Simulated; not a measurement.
# O6Si2V2, r2SCAN: a self-consistent calculation at fixed positions

Program: an electronic-structure code (development build), plane waves with its own PAW datasets. The cell is a known structure type with other elements put in, at an estimated volume. It was generated, and needn't be a real material.

## Input

Lengths are in Å, energies in eV and positions fractional. Keys for the starting density, mixing and convergence are left out.

```yaml
crystal:
  lattice:
    - [4.74915215, 0.0, 0.0]
    - [0.0, 8.36285146, 0.0]
    - [0.0, 0.0, 2.90379503]
  atoms:
    - { symbol: O, position: [0.87, 0.25, 0.0] }
    - { symbol: O, position: [0.13, 0.75, 0.0] }
    - { symbol: O, position: [0.2813, 0.0838, 0.5] }
    - { symbol: O, position: [0.7187, 0.9162, 0.5] }
    - { symbol: O, position: [0.2813, 0.4162, 0.5] }
    - { symbol: O, position: [0.7187, 0.5838, 0.5] }
    - { symbol: Si, position: [0.0743, 0.25, 0.5] }
    - { symbol: Si, position: [0.9257, 0.75, 0.5] }
    - { symbol: V, position: [0.5, 0.0, 0.0] }
    - { symbol: V, position: [0.5, 0.5, 0.0] }
kpoints:
  mp_grid: { grid: [4, 2, 6], shift: [0.5, 0.0, 0.0] }
magnetization:
  spin_polarized: false
scf:
  occupations: { method: fermi_dirac }
  lower_state_search: "off"
hamiltonian:
  pseudopotentials: { kind: paw }
  xc: r2scan
basis:
  ecutwfc: 500
```

## Result

- Free energy: -10528.4890 eV per cell, -1052.8489 eV per atom (its zero depends on the PAW datasets)
- Energy extrapolated to zero smearing: -10528.3099 eV per cell
- Valence electrons: 70
- k-points at the start of the run: 16
- Spin: not polarised

Electrons near each atom are the smooth valence density's integral over a sphere (radii in Å: O 0.95, Si 1.40, V 1.40). The spheres may overlap, only waves up to 11 Å⁻¹ are summed, and the values aren't ionic charges.

| Atom | Electrons |
|---|---|
| O 1 | 5.83 |
| O 2 | 5.83 |
| O 3 | 5.91 |
| O 4 | 5.91 |
| O 5 | 5.91 |
| O 6 | 5.91 |
| Si 7 | 5.71 |
| Si 8 | 5.71 |
| V 9 | 12.94 |
| V 10 | 12.94 |

Long-wave Fourier components of the smooth valence density, as its integral over the cell times exp(-iG·r), in electrons:

| h k l | d, Å | Re | Im |
|---|---|---|---|
| 1 0 0 | 4.749 | -14.2 | 0.00 |
| 0 2 0 | 4.181 | 16.3 | 0.00 |
| 1 1 0 | 4.130 | -4.36 | 0.00 |
| 1 -1 0 | 4.130 | 4.36 | 0.00 |
| 1 2 0 | 3.138 | -26.8 | 0.00 |
| 1 -2 0 | 3.138 | -26.8 | 0.00 |
| 0 0 1 | 2.904 | 6.09 | 0.00 |
| 1 0 1 | 2.477 | -6.81 | 0.00 |
| 1 0 -1 | 2.477 | -6.81 | 0.00 |
| 1 3 0 | 2.404 | -20.2 | 0.00 |
| 1 -3 0 | 2.404 | 20.2 | 0.00 |
| 0 2 1 | 2.385 | -0.36 | 0.00 |
| 0 2 -1 | 2.385 | -0.36 | 0.00 |
| 1 1 1 | 2.375 | 13.3 | 0.00 |

This state isn't known to be the ground state.
